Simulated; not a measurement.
# F11Hf2VCe, r2SCAN: a self-consistent calculation at fixed positions

Program: an electronic-structure code (development build), plane waves with its own PAW datasets. The cell is a known structure type with other elements put in, then strained and with its atoms displaced. It was generated, and needn't be a real material.

## Input

Lengths are in Å, energies in eV and positions fractional. Keys for the starting density, mixing and convergence are left out.

```yaml
crystal:
  lattice:
    - [4.490145, 3.369547, -0.007166]
    - [4.548122, -3.447649, 0.080487]
    - [3.322481, 0.060899, -6.895428]
  atoms:
    - { symbol: F, position: [0.251759, 0.264656, 0.894516] }
    - { symbol: F, position: [0.730466, 0.72786, 0.104437] }
    - { symbol: Hf, position: [0.504475, 0.501933, 0.769485] }
    - { symbol: Hf, position: [0.500187, 0.49917, 0.230685] }
    - { symbol: V, position: [0.003592, 0.988872, 0.50182] }
    - { symbol: F, position: [0.507793, 0.495883, 0.496571] }
    - { symbol: F, position: [0.222898, 0.814801, 0.678092] }
    - { symbol: F, position: [0.200571, 0.782322, 0.308582] }
    - { symbol: F, position: [0.777604, 0.191758, 0.302152] }
    - { symbol: F, position: [0.795712, 0.221492, 0.680612] }
    - { symbol: F, position: [0.333691, 0.657222, 0.001849] }
    - { symbol: F, position: [0.675526, 0.321863, 0.001293] }
    - { symbol: Ce, position: [0.991859, 0.000289, 0.00318] }
    - { symbol: F, position: [0.258787, 0.258145, 0.351503] }
    - { symbol: F, position: [0.731117, 0.737387, 0.654099] }
kpoints:
  mp_grid: { grid: [4, 4, 3], shift: [0.5, 0.5, 0.5] }
magnetization:
  spin_polarized: false
scf:
  occupations: { method: fermi_dirac, width: 0.0207 }
  lower_state_search: standard
hamiltonian:
  pseudopotentials: { kind: paw }
  xc: r2scan
basis:
  ecutwfc: 500
```

## Result

- Free energy: -49897.1150 eV per cell, -3326.4743 eV per atom (its zero depends on the PAW datasets)
- Energy extrapolated to zero smearing: -49897.0911 eV per cell
- Valence electrons: 154
- k-points at the start of the run: 24
- Spin: not polarised

Electrons near each atom are the smooth valence density's integral over a sphere (radii in Å: F 0.96, Hf 1.40, V 1.40, Ce 1.40). The spheres may overlap, only waves up to 11 Å⁻¹ are summed, and the values aren't ionic charges.

| Atom | Electrons |
|---|---|
| F 1 | 6.84 |
| F 2 | 6.88 |
| Hf 3 | 24.62 |
| Hf 4 | 24.72 |
| V 5 | 12.34 |
| F 6 | 6.82 |
| F 7 | 6.78 |
| F 8 | 6.80 |
| F 9 | 6.79 |
| F 10 | 6.79 |
| F 11 | 6.87 |
| F 12 | 6.87 |
| Ce 13 | 9.55 |
| F 14 | 6.79 |
| F 15 | 6.82 |

Long-wave Fourier components of the smooth valence density, as its integral over the cell times exp(-iG·r), in electrons:

| h k l | d, Å | Re | Im |
|---|---|---|---|
| 0 0 1 | 6.920 | 2.60 | -0.65 |
| 0 1 0 | 5.303 | -32.8 | 0.08 |
| 1 0 0 | 5.167 | -33.4 | 1.25 |
| 1 0 1 | 4.871 | -12.8 | 1.12 |
| 0 1 1 | 4.855 | -13.8 | -0.92 |
| 1 1 1 | 4.447 | 1.18 | -0.79 |
| 1 1 0 | 4.086 | 75.8 | -1.39 |
| 0 1 -1 | 3.768 | -8.82 | -1.09 |
| 1 0 -1 | 3.663 | -7.24 | 0.93 |
| 1 1 2 | 3.471 | -25.6 | -0.76 |
| 0 0 2 | 3.460 | -21.4 | -1.79 |
| 1 -1 0 | 3.407 | 54.9 | -0.67 |
| 1 0 2 | 3.360 | 57.6 | -0.68 |
| 0 1 2 | 3.314 | 55.3 | -0.62 |

This state isn't known to be the ground state.
